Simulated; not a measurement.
# Cu4Hf4Rh2, r2SCAN: a self-consistent calculation at fixed positions

Program: an electronic-structure code (development build), plane waves with its own PAW datasets. The cell is a known structure type with other elements put in, at an estimated volume. It was generated, and needn't be a real material.

## Input

Lengths are in Å, energies in eV and positions fractional. Keys for the starting density, mixing and convergence are left out.

```yaml
crystal:
  lattice:
    - [7.224986, 0.0, 0.0]
    - [0.0, 7.224986, 0.0]
    - [0.0, 0.0, 3.565057]
  atoms:
    - { symbol: Cu, position: [0.3783, 0.8783, 0.0] }
    - { symbol: Cu, position: [0.1217, 0.3783, 0.0] }
    - { symbol: Cu, position: [0.6217, 0.1217, 0.0] }
    - { symbol: Cu, position: [0.8783, 0.6217, 0.0] }
    - { symbol: Hf, position: [0.17225, 0.67225, 0.5] }
    - { symbol: Hf, position: [0.32775, 0.17225, 0.5] }
    - { symbol: Hf, position: [0.82775, 0.32775, 0.5] }
    - { symbol: Hf, position: [0.67225, 0.82775, 0.5] }
    - { symbol: Rh, position: [0.0, 0.0, 0.0] }
    - { symbol: Rh, position: [0.5, 0.5, 0.0] }
kpoints:
  mp_grid: { grid: [3, 3, 5], shift: [0.0, 0.0, 0.5] }
magnetization:
  spin_polarized: false
scf:
  occupations: { method: fermi_dirac, width: 0.0973 }
  lower_state_search: "off"
hamiltonian:
  pseudopotentials: { kind: paw }
  xc: r2scan
basis:
  ecutwfc: 500
```

## Result

- Free energy: -102289.3287 eV per cell, -10228.9329 eV per atom (its zero depends on the PAW datasets)
- Energy extrapolated to zero smearing: -102289.1863 eV per cell
- Valence electrons: 214
- k-points at the start of the run: 9
- Spin: not polarised

Electrons near each atom are the smooth valence density's integral over a sphere (radii in Å: Cu 1.40, Hf 1.40, Rh 1.40). The spheres may overlap, only waves up to 11 Å⁻¹ are summed, and the values aren't ionic charges.

| Atom | Electrons |
|---|---|
| Cu 1 | 18.72 |
| Cu 2 | 18.72 |
| Cu 3 | 18.72 |
| Cu 4 | 18.72 |
| Hf 5 | 23.68 |
| Hf 6 | 23.68 |
| Hf 7 | 23.68 |
| Hf 8 | 23.68 |
| Rh 9 | 15.92 |
| Rh 10 | 15.92 |

Long-wave Fourier components of the smooth valence density, as its integral over the cell times exp(-iG·r), in electrons:

| h k l | d, Å | Re | Im |
|---|---|---|---|
| 1 1 0 | 5.109 | -26.5 | 0.00 |
| 1 -1 0 | 5.109 | -26.5 | 0.00 |
| 0 2 0 | 3.612 | -15.8 | 0.00 |
| 2 0 0 | 3.612 | -15.8 | 0.00 |
| 0 0 1 | 3.565 | 10.4 | 0.00 |
| 1 2 0 | 3.231 | -11.4 | 0.00 |
| 1 -2 0 | 3.231 | 11.4 | 0.00 |
| 2 1 0 | 3.231 | 11.4 | 0.00 |
| 2 -1 0 | 3.231 | -11.4 | 0.00 |
| 1 1 1 | 2.924 | 5.95 | 0.00 |
| 1 1 -1 | 2.924 | 5.95 | 0.00 |
| 1 -1 1 | 2.924 | 5.95 | 0.00 |
| 1 -1 -1 | 2.924 | 5.95 | 0.00 |
| 2 2 0 | 2.554 | 37.7 | 0.00 |

This state isn't known to be the ground state.
